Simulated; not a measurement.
# Zr4Si2, a composed functional: a self-consistent calculation at fixed positions

Program: an electronic-structure code (development build), plane waves with its own PAW datasets. The cell is strained, with displaced atoms. It was generated, and needn't be a real material.

## Input

Lengths are in Å, energies in eV and positions fractional. Keys for the starting density, mixing and convergence are left out.

```yaml
crystal:
  lattice:
    - [0.03798, 0.061088, 5.342873]
    - [3.447693, -3.284641, 2.657007]
    - [3.343219, 3.218147, -2.609574]
  atoms:
    - { symbol: Zr, position: [0.629069, 0.43616, 0.796302] }
    - { symbol: Zr, position: [0.169595, 0.141958, 0.477969] }
    - { symbol: Zr, position: [0.382576, 0.43357, 0.232535] }
    - { symbol: Zr, position: [0.758824, 0.79221, 0.473337] }
    - { symbol: Si, position: [0.257912, 0.036656, 0.023478] }
    - { symbol: Si, position: [0.765796, 0.020675, 0.98855] }
kpoints:
  mp_grid: { grid: [3, 2, 2], shift: [0, 0, 0] }
magnetization:
  spin_polarized: false
scf:
  occupations: { method: fermi_dirac }
hamiltonian:
  pseudopotentials: { kind: paw }
  xc: { preset: r2scan0, exx: 0.321 }
basis:
  ecutwfc: 500
```

## Result

The hybrid ran on the mesh above. Its free energy and density were then corrected to a 4×4×4 mesh, by adding the change that an r2SCAN run showed between the two meshes.

- Free energy: -18056.0088 eV per cell, -3009.3348 eV per atom (its zero depends on the PAW datasets)
- Valence electrons: 56
- k-points at the start of the run: 8
- Spin: not polarised

Electrons near each atom are the smooth valence density's integral over a sphere (radii in Å: Zr 1.40, Si 1.40). The spheres may overlap, only waves up to 11 Å⁻¹ are summed, and the values aren't ionic charges.

| Atom | Electrons |
|---|---|
| Zr 1 | 10.19 |
| Zr 2 | 10.11 |
| Zr 3 | 10.13 |
| Zr 4 | 10.02 |
| Si 5 | 3.76 |
| Si 6 | 3.75 |

Long-wave Fourier components of the smooth valence density, as its integral over the cell times exp(-iG·r), in electrons:

| h k l | d, Å | Re | Im |
|---|---|---|---|
| 0 1 0 | 4.766 | -3.49 | -6.38 |
| 0 0 1 | 4.671 | -8.97 | -3.20 |
| 1 1 0 | 4.228 | -0.15 | -0.78 |
| 1 0 0 | 4.190 | -7.14 | 1.43 |
| 1 0 -1 | 4.169 | 4.70 | 0.15 |
| 1 1 -1 | 4.096 | 3.59 | -0.84 |
| 0 1 1 | 3.395 | -5.29 | -3.67 |
| 0 1 -1 | 3.281 | -5.53 | -1.94 |
| 2 1 -1 | 2.671 | 15.0 | 8.77 |
| 1 2 0 | 2.645 | -12.5 | -10.4 |
| 1 -1 -1 | 2.640 | -14.3 | 3.16 |
| 1 1 1 | 2.636 | 13.7 | 6.42 |
| 1 -1 0 | 2.617 | 15.9 | -2.86 |
| 1 0 1 | 2.599 | -10.4 | 0.22 |

This state isn't known to be the ground state.
